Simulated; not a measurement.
# F12Ag2Co2, PBE: a self-consistent calculation at fixed positions

Program: an electronic-structure code (development build), plane waves with its own PAW datasets. The cell is a known structure type with other elements put in, then strained and with its atoms displaced. It was generated, and needn't be a real material.

## Input

Lengths are in Å, energies in eV and positions fractional. Keys for the starting density, mixing and convergence are left out.

```yaml
crystal:
  lattice:
    - [2.336435, 4.221436, 0.0062]
    - [-4.881266, 0.008238, 0.024772]
    - [-2.247618, -1.193121, 9.494632]
  atoms:
    - { symbol: F, position: [0.366517, 0.947717, 0.136295] }
    - { symbol: F, position: [0.636736, 0.058633, 0.865929] }
    - { symbol: F, position: [0.033644, 0.481246, 0.365333] }
    - { symbol: F, position: [0.969168, 0.516187, 0.633799] }
    - { symbol: Ag, position: [0.493716, 0.488527, 0.497467] }
    - { symbol: F, position: [0.755098, 0.87199, 0.364146] }
    - { symbol: F, position: [0.252838, 0.135444, 0.635231] }
    - { symbol: Ag, position: [0.006811, 0.999465, 0.001747] }
    - { symbol: F, position: [0.420369, 0.175156, 0.368579] }
    - { symbol: F, position: [0.566817, 0.818457, 0.632107] }
    - { symbol: F, position: [0.982827, 0.267099, 0.13208] }
    - { symbol: F, position: [0.028144, 0.741749, 0.866145] }
    - { symbol: F, position: [0.654877, 0.545375, 0.133048] }
    - { symbol: F, position: [0.343986, 0.454618, 0.862834] }
    - { symbol: Co, position: [0.696837, 0.209385, 0.250682] }
    - { symbol: Co, position: [0.29757, 0.777711, 0.747028] }
kpoints:
  mp_grid: { grid: [4, 4, 2], shift: [0.5, 0.5, 0.0] }
magnetization:
  spin_polarized: false
scf:
  occupations: { method: fermi_dirac }
  lower_state_search: "off"
hamiltonian:
  pseudopotentials: { kind: paw }
  xc: pbe
basis:
  ecutwfc: 420
```

## Result

- Free energy: -35123.0251 eV per cell, -2195.1891 eV per atom (its zero depends on the PAW datasets)
- Energy extrapolated to zero smearing: -35122.7927 eV per cell
- Valence electrons: 156
- k-points at the start of the run: 16
- Spin: not polarised

Electrons near each atom are the smooth valence density's integral over a sphere (radii in Å: F 0.96, Ag 1.40, Co 1.39). The spheres may overlap, only waves up to 11 Å⁻¹ are summed, and the values aren't ionic charges.

| Atom | Electrons |
|---|---|
| F 1 | 6.68 |
| F 2 | 6.64 |
| F 3 | 6.64 |
| F 4 | 6.64 |
| Ag 5 | 18.08 |
| F 6 | 6.67 |
| F 7 | 6.68 |
| Ag 8 | 18.01 |
| F 9 | 6.66 |
| F 10 | 6.66 |
| F 11 | 6.65 |
| F 12 | 6.66 |
| F 13 | 6.64 |
| F 14 | 6.65 |
| Co 15 | 17.84 |
| Co 16 | 17.98 |

Long-wave Fourier components of the smooth valence density, as its integral over the cell times exp(-iG·r), in electrons:

| h k l | d, Å | Re | Im |
|---|---|---|---|
| 0 0 1 | 9.488 | -0.47 | -0.40 |
| 0 0 2 | 4.744 | -6.52 | -0.29 |
| 0 1 0 | 4.226 | 6.06 | -1.18 |
| 1 0 0 | 4.194 | -10.3 | -2.27 |
| 1 -1 -1 | 4.119 | 3.69 | 0.22 |
| 0 1 1 | 4.097 | -5.14 | -0.40 |
| 1 -1 0 | 4.034 | -4.61 | -0.39 |
| 1 0 -1 | 4.020 | -4.60 | 0.26 |
| 1 0 1 | 3.675 | 56.3 | 0.63 |
| 0 1 -1 | 3.660 | 57.7 | 2.09 |
| 1 -1 -2 | 3.566 | 55.7 | -2.39 |
| 0 1 2 | 3.423 | -5.96 | -1.32 |
| 1 -1 1 | 3.406 | -4.58 | -0.84 |
| 1 0 -2 | 3.350 | 10.2 | -0.48 |

This state isn't known to be the ground state.
